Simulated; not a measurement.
# Ag2Al2S4, a composed functional: a self-consistent calculation at fixed positions

Program: an electronic-structure code (development build), plane waves with its own PAW datasets. The cell is strained, with displaced atoms. It was generated, and needn't be a real material.

## Input

Lengths are in Å, energies in eV and positions fractional. Keys for the starting density, mixing and convergence are left out.

```yaml
crystal:
  lattice:
    - [-0.014673, 6.033492, 0.136124]
    - [5.773193, -0.014673, -0.072659]
    - [2.944711, 2.88679, -5.126183]
  atoms:
    - { symbol: Ag, position: [0.996243, 0.002512, 0.994245] }
    - { symbol: Ag, position: [0.754361, 0.246669, 0.505733] }
    - { symbol: Al, position: [0.499752, 0.494316, 0.999596] }
    - { symbol: Al, position: [0.240848, 0.753535, 0.505056] }
    - { symbol: S, position: [0.372957, 0.416775, 0.758408] }
    - { symbol: S, position: [0.581237, 0.119778, 0.243555] }
    - { symbol: S, position: [0.872295, 0.819601, 0.759307] }
    - { symbol: S, position: [0.18644, 0.619861, 0.249839] }
kpoints:
  mp_grid: { grid: [4, 4, 4], shift: [0.5, 0.5, 0.5] }
magnetization:
  spin_polarized: false
scf:
  occupations: { method: fermi_dirac, width: 0.0393 }
  lower_state_search: "off"
hamiltonian:
  pseudopotentials: { kind: paw }
  xc:
    exchange: { pbe: { weight: 1.0, kappa: 0.744, mu: 0.1485 } }
    correlation: lda
basis:
  ecutwfc: 420
```

## Result

- Free energy: -19875.4908 eV per cell, -2484.4363 eV per atom (its zero depends on the PAW datasets)
- Energy extrapolated to zero smearing: -19875.4908 eV per cell
- Valence electrons: 68
- k-points at the start of the run: 32
- Spin: not polarised

Electrons near each atom are the smooth valence density's integral over a sphere (radii in Å: Ag 1.40, Al 1.40, S 1.32). The spheres may overlap, only waves up to 11 Å⁻¹ are summed, and the values aren't ionic charges.

| Atom | Electrons |
|---|---|
| Ag 1 | 17.98 |
| Ag 2 | 17.95 |
| Al 3 | 2.44 |
| Al 4 | 2.32 |
| S 5 | 5.47 |
| S 6 | 5.47 |
| S 7 | 5.47 |
| S 8 | 5.46 |

Long-wave Fourier components of the smooth valence density, as the integral over the cell of the density times exp(-iG·r), in electrons:

| h k l | d, Å | Re | Im |
|---|---|---|---|
| 1 0 0 | 5.312 | 13.1 | 13.2 |
| 0 0 1 | 5.153 | 0.71 | 1.19 |
| 1 0 1 | 5.102 | 11.5 | -11.4 |
| 0 1 1 | 5.090 | 13.1 | 13.0 |
| 0 1 0 | 4.983 | 13.0 | -13.1 |
| 1 -1 0 | 4.178 | 0.09 | 1.66 |
| 1 1 1 | 4.161 | -0.11 | 1.33 |
| 1 -1 -1 | 3.328 | 27.9 | -12.1 |
| 1 1 0 | 3.259 | 27.8 | 11.7 |
| 1 1 2 | 3.215 | 27.4 | -11.2 |
| 1 -1 1 | 3.168 | 28.1 | 10.9 |
| 1 0 -1 | 3.046 | 13.6 | -13.8 |
| 2 0 1 | 3.014 | 16.7 | 0.43 |
| 0 1 2 | 2.985 | 12.5 | -12.9 |

This state isn't known to be the ground state.
